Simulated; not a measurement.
# K4P4Na2In, r2SCAN: a self-consistent calculation at fixed positions

Program: an electronic-structure code (development build), plane waves with its own PAW datasets. The cell is a crystal's, with a point defect. It was generated, and needn't be a real material.

## Input

Lengths are in Å, energies in eV and positions fractional. Keys for the starting density, mixing and convergence are left out.

```yaml
crystal:
  lattice:
    - [-0.104443, -0.128005, 6.763487]
    - [6.808935, -0.030186, -0.104783]
    - [3.422875, 7.534416, -3.577993]
  atoms:
    - { symbol: K, position: [0.819236, 0.423553, 0.632685] }
    - { symbol: K, position: [0.1826, 0.602659, 0.352312] }
    - { symbol: K, position: [0.670332, 0.064734, 0.353771] }
    - { symbol: K, position: [0.315622, 0.934361, 0.644058] }
    - { symbol: P, position: [0.608519, 0.605846, 0.212243] }
    - { symbol: P, position: [0.397012, 0.380272, 0.799995] }
    - { symbol: P, position: [0.894654, 0.802361, 0.79371] }
    - { symbol: P, position: [0.100732, 0.201835, 0.193732] }
    - { symbol: Na, position: [0.248956, 0.998631, 0.001781] }
    - { symbol: Na, position: [0.762192, 0.00855, 0.998879] }
    - { symbol: In, position: [0.242276, 0.503823, 0.987422] }
kpoints:
  mp_grid: { grid: [3, 3, 3], shift: [0.0, 0.0, 0.5] }
magnetization:
  spin_polarized: false
scf:
  occupations: { method: fermi_dirac, width: 0.015 }
  lower_state_search: "off"
hamiltonian:
  pseudopotentials: { kind: paw }
  xc: r2scan
total_charge: -1
basis:
  ecutwfc: 500
```

## Result

- Free energy: -17794.4166 eV per cell, -1617.6742 eV per atom (its zero depends on the PAW datasets)
- Energy extrapolated to zero smearing: -17794.4112 eV per cell
- Valence electrons: 88
- k-points at the start of the run: 14
- Spin: not polarised

Electrons near each atom are the smooth valence density's integral over a sphere (radii in Å: K 1.40, P 1.39, Na 1.40, In 1.40). The spheres may overlap, only waves up to 11 Å⁻¹ are summed, and the values aren't ionic charges.

| Atom | Electrons |
|---|---|
| K 1 | 7.85 |
| K 2 | 7.84 |
| K 3 | 7.85 |
| K 4 | 7.84 |
| P 5 | 4.25 |
| P 6 | 4.25 |
| P 7 | 4.27 |
| P 8 | 4.26 |
| Na 9 | 8.31 |
| Na 10 | 8.29 |
| In 11 | 11.46 |

Long-wave Fourier components of the smooth valence density, as its integral over the cell times exp(-iG·r), in electrons:

| h k l | d, Å | Re | Im |
|---|---|---|---|
| 0 0 1 | 7.481 | 13.9 | 0.33 |
| 1 0 -1 | 6.249 | 0.50 | -12.1 |
| 0 1 0 | 6.218 | 2.42 | 0.68 |
| 0 1 1 | 6.173 | 2.97 | -1.78 |
| 1 0 0 | 6.072 | 0.93 | -11.1 |
| 1 -1 -1 | 4.872 | 0.83 | 10.1 |
| 1 1 0 | 4.723 | 1.09 | 9.71 |
| 1 -1 -2 | 4.121 | 8.69 | 9.72 |
| 1 0 -2 | 4.088 | 0.33 | -7.31 |
| 1 1 -1 | 4.055 | -7.37 | 10.5 |
| 1 -1 0 | 4.045 | -9.37 | 7.84 |
| 0 1 -1 | 4.042 | 5.19 | -0.26 |
| 0 1 2 | 4.004 | 4.19 | -2.19 |
| 1 0 1 | 3.941 | 2.13 | -9.02 |

This state isn't known to be the ground state.
